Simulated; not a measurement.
# Sc3Zn2As4, PBE: a self-consistent calculation at fixed positions

Program: an electronic-structure code (development build), plane waves with its own PAW datasets. The cell is a known structure type with other elements put in, at an estimated volume. It was generated, and needn't be a real material.

## Input

Lengths are in Å, energies in eV and positions fractional. Keys for the starting density, mixing and convergence are left out.

```yaml
crystal:
  lattice:
    - [0.0, 4.074224, 0.0]
    - [7.662499, -2.037112, 0.0]
    - [2.573034, 0.0, -6.018721]
  atoms:
    - { symbol: Sc, position: [0.1437, 0.2874, 0.41856] }
    - { symbol: Sc, position: [0.8563, 0.7126, 0.58144] }
    - { symbol: Sc, position: [0.0, 0.0, 0.0] }
    - { symbol: Zn, position: [0.32838, 0.65676, 0.96341] }
    - { symbol: Zn, position: [0.67162, 0.34324, 0.03659] }
    - { symbol: As, position: [0.20638, 0.41276, 0.83267] }
    - { symbol: As, position: [0.79362, 0.58724, 0.16733] }
    - { symbol: As, position: [0.48895, 0.9779, 0.67972] }
    - { symbol: As, position: [0.51105, 0.0221, 0.32028] }
kpoints:
  mp_grid: { grid: [5, 3, 3], shift: [0.5, 0.0, 0.5] }
magnetization:
  spin_polarized: false
scf:
  occupations: { method: fermi_dirac }
  lower_state_search: "off"
hamiltonian:
  pseudopotentials: { kind: paw }
  xc: pbe
basis:
  ecutwfc: 420
```

## Result

- Free energy: -32473.7896 eV per cell, -3608.1988 eV per atom (its zero depends on the PAW datasets)
- Energy extrapolated to zero smearing: -32473.6884 eV per cell
- Valence electrons: 117
- k-points at the start of the run: 23
- Spin: not polarised

Electrons near each atom are the smooth valence density's integral over a sphere (radii in Å: Sc 1.40, Zn 1.40, As 1.40). The spheres may overlap, only waves up to 11 Å⁻¹ are summed, and the values aren't ionic charges.

| Atom | Electrons |
|---|---|
| Sc 1 | 9.34 |
| Sc 2 | 9.34 |
| Sc 3 | 9.39 |
| Zn 4 | 11.71 |
| Zn 5 | 11.71 |
| As 6 | 14.31 |
| As 7 | 14.31 |
| As 8 | 14.31 |
| As 9 | 14.31 |

Long-wave Fourier components of the smooth valence density, as its integral over the cell times exp(-iG·r), in electrons:

| h k l | d, Å | Re | Im |
|---|---|---|---|
| 0 1 0 | 7.046 | -3.33 | 0.00 |
| 0 0 1 | 6.019 | 16.0 | 0.00 |
| 0 1 1 | 5.851 | -25.2 | 0.00 |
| 1 0 0 | 3.914 | -8.90 | 0.00 |
| 1 -1 0 | 3.914 | -8.90 | 0.00 |
| 0 1 -1 | 3.884 | -16.2 | 0.00 |
| 0 2 1 | 3.750 | -8.51 | 0.00 |
| 0 2 0 | 3.523 | 18.8 | 0.00 |
| 1 0 1 | 3.458 | 21.4 | 0.00 |
| 1 -1 -1 | 3.458 | 21.4 | 0.00 |
| 0 1 2 | 3.271 | 8.55 | 0.00 |
| 1 0 -1 | 3.129 | -14.0 | 0.00 |
| 1 -1 1 | 3.129 | -14.0 | 0.00 |
| 1 1 1 | 3.081 | 22.9 | 0.00 |

This state isn't known to be the ground state.
